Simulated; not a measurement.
# Si2, r2SCAN: a self-consistent calculation at fixed positions

Program: an electronic-structure code (development build), plane waves with its own PAW datasets. The system is an isolated atom, molecule or cluster in a periodic box.

## Input

Lengths are in Å, energies in eV and positions fractional. Keys for the starting density, mixing and convergence are left out.

```yaml
crystal:
  lattice:
    - [11.781134, 0.0, 0.0]
    - [0.0, 9.346212, 0.0]
    - [0.0, 0.0, 11.809411]
  atoms:
    - { symbol: Si, position: [0.958382, 0.970125, 0.413052] }
    - { symbol: Si, position: [0.857253, 0.993396, 0.563486] }
kpoints:
  mp_grid: { grid: [1, 1, 1], shift: [0.0, 0.0, 0.0] }
magnetization:
  spin_polarized: false
scf:
  occupations: { method: fermi_dirac, width: 0.0502 }
  lower_state_search: "off"
hamiltonian:
  pseudopotentials: { kind: paw }
  xc: r2scan
basis:
  ecutwfc: 500
```

## Result

- Free energy: -1271.4691 eV per cell, -635.7346 eV per atom (its zero depends on the PAW datasets)
- Energy extrapolated to zero smearing: -1271.3740 eV per cell
- Valence electrons: 8
- k-points at the start of the run: 1
- Spin: not polarised

Electrons near each atom are the smooth valence density's integral over a sphere (radii in Å: Si 1.40). The spheres may overlap, only waves up to 11 Å⁻¹ are summed, and the values aren't ionic charges.

| Atom | Electrons |
|---|---|
| Si 1 | 2.95 |
| Si 2 | 2.95 |

Long-wave Fourier components of the smooth valence density, as its integral over the cell times exp(-iG·r), in electrons:

| h k l | d, Å | Re | Im |
|---|---|---|---|
| 0 0 1 | 11.809 | -6.51 | -0.48 |
| 1 0 0 | 11.781 | 5.82 | 3.80 |
| 0 1 0 | 9.346 | 6.86 | 0.79 |
| 1 0 1 | 8.341 | -5.24 | -4.01 |
| 1 0 -1 | 8.341 | -4.17 | -2.31 |
| 0 1 1 | 7.329 | -5.34 | -1.02 |
| 0 1 -1 | 7.329 | -5.84 | -0.24 |
| 1 1 0 | 7.322 | 4.73 | 3.93 |
| 1 -1 0 | 7.322 | 5.25 | 2.63 |
| 1 1 1 | 6.223 | -4.07 | -3.92 |
| 1 1 -1 | 6.223 | -3.59 | -2.56 |
| 1 -1 1 | 6.223 | -4.97 | -2.97 |
| 1 -1 -1 | 6.223 | -3.55 | -1.46 |
| 0 0 2 | 5.905 | 3.32 | 0.49 |

This state isn't known to be the ground state.
